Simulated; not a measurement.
# Hf2Be4, HSE06: a self-consistent calculation at fixed positions

Program: an electronic-structure code (development build), plane waves with its own PAW datasets. The cell is a known structure type with other elements put in, then strained and with its atoms displaced. It was generated, and needn't be a real material.

## Input

Lengths are in Å, energies in eV and positions fractional. Keys for the starting density, mixing and convergence are left out.

```yaml
crystal:
  lattice:
    - [-0.005489, 3.458199, 3.457178]
    - [3.459465, -0.00234, 3.454029]
    - [3.458805, 3.454389, -0.00168]
  atoms:
    - { symbol: Hf, position: [0.999172, 0.005121, 0.995043] }
    - { symbol: Hf, position: [0.237589, 0.260941, 0.251447] }
    - { symbol: Be, position: [0.61939, 0.608429, 0.634508] }
    - { symbol: Be, position: [0.123916, 0.612508, 0.63716] }
    - { symbol: Be, position: [0.626239, 0.6332, 0.121202] }
    - { symbol: Be, position: [0.627407, 0.115477, 0.630868] }
kpoints:
  mp_grid: { grid: [3, 3, 3], shift: [0, 0, 0] }
magnetization:
  spin_polarized: false
scf:
  occupations: { method: fermi_dirac, width: 0.0224 }
hamiltonian:
  pseudopotentials: { kind: paw }
  xc: hse06
basis:
  ecutwfc: 420
```

## Result

The hybrid ran on the mesh above. Its free energy and density were then corrected to a 5×5×5 mesh, by adding the change that a PBE run showed between the two meshes.

- Free energy: -31814.7304 eV per cell, -5302.4551 eV per atom (its zero depends on the PAW datasets)
- Valence electrons: 60
- k-points at the start of the run: 14
- Spin: not polarised

Electrons near each atom are the smooth valence density's integral over a sphere (radii in Å: Hf 1.40, Be 1.31). The spheres may overlap, only waves up to 11 Å⁻¹ are summed, and the values aren't ionic charges.

| Atom | Electrons |
|---|---|
| Hf 1 | 23.97 |
| Hf 2 | 23.97 |
| Be 3 | 1.92 |
| Be 4 | 1.92 |
| Be 5 | 1.91 |
| Be 6 | 1.91 |

Long-wave Fourier components of the smooth valence density, as its integral over the cell times exp(-iG·r), in electrons:

| h k l | d, Å | Re | Im |
|---|---|---|---|
| 1 0 0 | 3.998 | 20.4 | -18.6 |
| 0 1 0 | 3.994 | 17.3 | -19.5 |
| 0 0 1 | 3.993 | 18.8 | -18.0 |
| 1 1 1 | 3.990 | 18.7 | 19.0 |
| 0 1 1 | 3.462 | 0.11 | 1.47 |
| 1 0 1 | 3.458 | 0.01 | -0.61 |
| 1 1 0 | 3.456 | -0.05 | -0.69 |
| 1 -1 0 | 2.449 | 29.4 | 2.76 |
| 1 0 -1 | 2.448 | 29.5 | 0.91 |
| 2 1 1 | 2.445 | 29.5 | 1.24 |
| 1 2 1 | 2.444 | 29.5 | -1.52 |
| 1 1 2 | 2.444 | 29.5 | 0.37 |
| 0 1 -1 | 2.444 | 29.5 | -1.71 |
| 1 -1 -1 | 2.089 | 10.9 | 12.8 |

This state isn't known to be the ground state.
